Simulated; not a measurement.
# Os2C2La, r2SCAN: a self-consistent calculation at fixed positions

Program: an electronic-structure code (development build), plane waves with its own PAW datasets. The cell is a known structure type with other elements put in, then strained and with its atoms displaced. It was generated, and needn't be a real material.

## Input

Lengths are in Å, energies in eV and positions fractional. Keys for the starting density, mixing and convergence are left out.

```yaml
crystal:
  lattice:
    - [0.058052, 3.99937, -0.02853]
    - [3.934486, 0.058052, -0.008125]
    - [2.006001, 2.062886, -4.779603]
  atoms:
    - { symbol: Os, position: [0.681229, 0.248691, 0.502688] }
    - { symbol: Os, position: [0.31804, 0.74378, 0.518386] }
    - { symbol: C, position: [0.359411, 0.494053, 0.243425] }
    - { symbol: C, position: [0.563469, 0.625527, 0.76223] }
    - { symbol: La, position: [0.018345, 0.975755, 0.025005] }
kpoints:
  mp_grid: { grid: [5, 5, 4], shift: [0.5, 0.0, 0.5] }
magnetization:
  spin_polarized: false
scf:
  occupations: { method: fermi_dirac }
  lower_state_search: "off"
hamiltonian:
  pseudopotentials: { kind: paw }
  xc: r2scan
basis:
  ecutwfc: 500
```

## Result

- Free energy: -29558.6585 eV per cell, -5911.7317 eV per atom (its zero depends on the PAW datasets)
- Energy extrapolated to zero smearing: -29558.6096 eV per cell
- Valence electrons: 51
- k-points at the start of the run: 50
- Spin: not polarised

Electrons near each atom are the smooth valence density's integral over a sphere (radii in Å: Os 1.40, C 1.06, La 1.40). The spheres may overlap, only waves up to 11 Å⁻¹ are summed, and the values aren't ionic charges.

| Atom | Electrons |
|---|---|
| Os 1 | 15.19 |
| Os 2 | 15.54 |
| C 3 | 3.63 |
| C 4 | 3.75 |
| La 5 | 8.40 |

Long-wave Fourier components of the smooth valence density, as its integral over the cell times exp(-iG·r), in electrons:

| h k l | d, Å | Re | Im |
|---|---|---|---|
| 0 0 1 | 4.761 | -17.7 | 0.52 |
| 1 0 1 | 3.705 | 11.9 | -2.97 |
| 1 0 0 | 3.667 | -8.06 | -1.70 |
| 0 1 1 | 3.640 | 2.31 | 1.02 |
| 0 1 0 | 3.630 | 0.23 | 2.66 |
| 1 1 1 | 2.846 | -7.84 | -0.41 |
| 1 -1 0 | 2.764 | -8.39 | 1.85 |
| 1 0 2 | 2.503 | -2.46 | 0.35 |
| 0 1 2 | 2.475 | 6.67 | -1.77 |
| 1 0 -1 | 2.469 | 9.91 | 0.96 |
| 0 1 -1 | 2.465 | 4.56 | 0.50 |
| 1 1 2 | 2.457 | 13.6 | -1.88 |
| 1 1 0 | 2.429 | 17.1 | 0.20 |
| 1 -1 1 | 2.398 | 15.2 | -1.56 |

This state isn't known to be the ground state.
